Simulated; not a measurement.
# O6ReTbCs2, PBE: a self-consistent calculation at fixed positions

Program: an electronic-structure code (development build), plane waves with its own PAW datasets. The cell is a known structure type with other elements put in, then strained and with its atoms displaced. It was generated, and needn't be a real material.

## Input

Lengths are in Å, energies in eV and positions fractional. Keys for the starting density, mixing and convergence are left out.

```yaml
crystal:
  lattice:
    - [0.003858, 4.404474, 4.397998]
    - [4.394747, 0.003073, 4.398784]
    - [4.404393, 4.414906, -0.006573]
  atoms:
    - { symbol: O, position: [0.74681, 0.277579, 0.194417] }
    - { symbol: O, position: [0.242058, 0.797259, 0.243636] }
    - { symbol: O, position: [0.236552, 0.758882, 0.769903] }
    - { symbol: O, position: [0.757132, 0.259649, 0.751024] }
    - { symbol: O, position: [0.24261, 0.286089, 0.717193] }
    - { symbol: O, position: [0.78065, 0.719423, 0.291907] }
    - { symbol: Re, position: [0.991744, 0.007593, 0.986842] }
    - { symbol: Tb, position: [0.472624, 0.535839, 0.496834] }
    - { symbol: Cs, position: [0.24163, 0.226155, 0.285778] }
    - { symbol: Cs, position: [0.749383, 0.728019, 0.729492] }
kpoints:
  mp_grid: { grid: [4, 4, 4], shift: [0.0, 0.5, 0.5] }
magnetization:
  spin_polarized: false
scf:
  occupations: { method: fermi_dirac }
  lower_state_search: "off"
hamiltonian:
  pseudopotentials: { kind: paw }
  xc: pbe
basis:
  ecutwfc: 420
```

## Result

- Free energy: -35553.9264 eV per cell, -3555.3926 eV per atom (its zero depends on the PAW datasets)
- Energy extrapolated to zero smearing: -35553.5012 eV per cell
- Valence electrons: 88
- k-points at the start of the run: 32
- Spin: not polarised

Electrons near each atom are the smooth valence density's integral over a sphere (radii in Å: O 0.95, Re 1.40, Tb 1.40, Cs 1.40). The spheres may overlap, only waves up to 11 Å⁻¹ are summed, and the values aren't ionic charges.

| Atom | Electrons |
|---|---|
| O 1 | 5.50 |
| O 2 | 5.55 |
| O 3 | 5.59 |
| O 4 | 5.53 |
| O 5 | 5.53 |
| O 6 | 5.53 |
| Re 7 | 13.15 |
| Tb 8 | 17.07 |
| Cs 9 | 6.76 |
| Cs 10 | 6.77 |

Long-wave Fourier components of the smooth valence density, as its integral over the cell times exp(-iG·r), in electrons:

| h k l | d, Å | Re | Im |
|---|---|---|---|
| 0 0 1 | 5.094 | -5.68 | 1.08 |
| 1 1 1 | 5.084 | 0.52 | 1.62 |
| 0 1 0 | 5.079 | -5.02 | 2.77 |
| 1 0 0 | 5.078 | -1.14 | -2.12 |
| 1 0 1 | 4.408 | 24.0 | 4.91 |
| 1 1 0 | 4.402 | 25.2 | -4.06 |
| 0 1 1 | 4.398 | 25.2 | -5.75 |
| 1 1 2 | 3.118 | 17.1 | 0.39 |
| 0 1 -1 | 3.117 | 17.3 | -3.06 |
| 1 0 -1 | 3.113 | 17.5 | 2.87 |
| 2 1 1 | 3.112 | 17.5 | 7.83 |
| 1 2 1 | 3.109 | 16.2 | -2.21 |
| 1 -1 0 | 3.108 | 16.3 | 1.12 |
| 1 0 2 | 2.661 | -3.96 | 0.76 |

This state isn't known to be the ground state.
